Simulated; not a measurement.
# Pt7Sb4La3, r2SCAN: a self-consistent calculation at fixed positions

Program: an electronic-structure code (development build), plane waves with its own PAW datasets. The cell is disordered. It was generated, and needn't be a real material.

## Input

Lengths are in Å, energies in eV and positions fractional. Keys for the starting density, mixing and convergence are left out.

```yaml
crystal:
  lattice:
    - [7.205178, -1.059788, 1.263235]
    - [1.003828, 5.661988, -0.726495]
    - [1.560697, -0.17292, 7.390628]
  atoms:
    - { symbol: Pt, position: [0.014852, 0.655548, 0.485888] }
    - { symbol: Pt, position: [0.355571, 0.259832, 0.854522] }
    - { symbol: Sb, position: [0.854418, 0.211347, 0.996688] }
    - { symbol: Sb, position: [0.101459, 0.543778, 0.122822] }
    - { symbol: Pt, position: [0.551787, 0.456519, 0.037605] }
    - { symbol: Pt, position: [0.100084, 0.962268, 0.703116] }
    - { symbol: La, position: [0.655866, 0.887916, 0.802228] }
    - { symbol: La, position: [0.39959, 0.887933, 0.301668] }
    - { symbol: Pt, position: [0.947622, 0.605495, 0.873917] }
    - { symbol: La, position: [0.662489, 0.414286, 0.487568] }
    - { symbol: Sb, position: [0.252755, 0.330345, 0.572907] }
    - { symbol: Sb, position: [0.056754, 0.210811, 0.374288] }
    - { symbol: Pt, position: [0.118603, 0.979138, 0.0525] }
    - { symbol: Pt, position: [0.308696, 0.67085, 0.78221] }
kpoints:
  mp_grid: { grid: [3, 3, 3], shift: [0.5, 0.5, 0.0] }
magnetization:
  spin_polarized: false
scf:
  occupations: { method: methfessel_paxton, width: 0.1223 }
  lower_state_search: "off"
hamiltonian:
  pseudopotentials: { kind: paw }
  xc: r2scan
basis:
  ecutwfc: 500
```

## Result

- Free energy: -132549.3083 eV per cell, -9467.8077 eV per atom (its zero depends on the PAW datasets)
- Energy extrapolated to zero smearing: -132549.3105 eV per cell
- Valence electrons: 219
- k-points at the start of the run: 14
- Spin: not polarised

Electrons near each atom are the smooth valence density's integral over a sphere (radii in Å: Pt 1.40, Sb 1.40, La 1.40). The spheres may overlap, only waves up to 11 Å⁻¹ are summed, and the values aren't ionic charges.

| Atom | Electrons |
|---|---|
| Pt 1 | 17.33 |
| Pt 2 | 17.40 |
| Sb 3 | 13.52 |
| Sb 4 | 13.49 |
| Pt 5 | 17.09 |
| Pt 6 | 17.50 |
| La 7 | 8.36 |
| La 8 | 8.32 |
| Pt 9 | 17.35 |
| La 10 | 8.37 |
| Sb 11 | 13.68 |
| Sb 12 | 13.61 |
| Pt 13 | 17.45 |
| Pt 14 | 17.56 |

Long-wave Fourier components of the smooth valence density, as its integral over the cell times exp(-iG·r), in electrons:

| h k l | d, Å | Re | Im |
|---|---|---|---|
| 0 0 1 | 6.963 | 27.8 | 32.3 |
| 1 0 0 | 6.852 | 39.7 | -45.3 |
| 1 0 1 | 6.177 | 5.74 | 2.66 |
| 0 1 0 | 5.754 | -20.6 | -3.87 |
| 0 1 -1 | 4.724 | 9.15 | -4.28 |
| 1 1 0 | 4.524 | 12.6 | 4.99 |
| 1 -1 1 | 4.342 | 8.70 | 6.39 |
| 1 -1 0 | 4.298 | 8.96 | -21.5 |
| 0 1 1 | 4.194 | -13.1 | -2.30 |
| 1 0 -1 | 4.165 | -20.4 | 12.6 |
| 1 1 1 | 4.089 | 1.76 | -1.08 |
| 1 0 2 | 3.717 | 6.42 | 16.6 |
| 2 0 1 | 3.666 | -16.3 | -10.2 |
| 1 1 -1 | 3.554 | 38.4 | 0.86 |

This state isn't known to be the ground state.
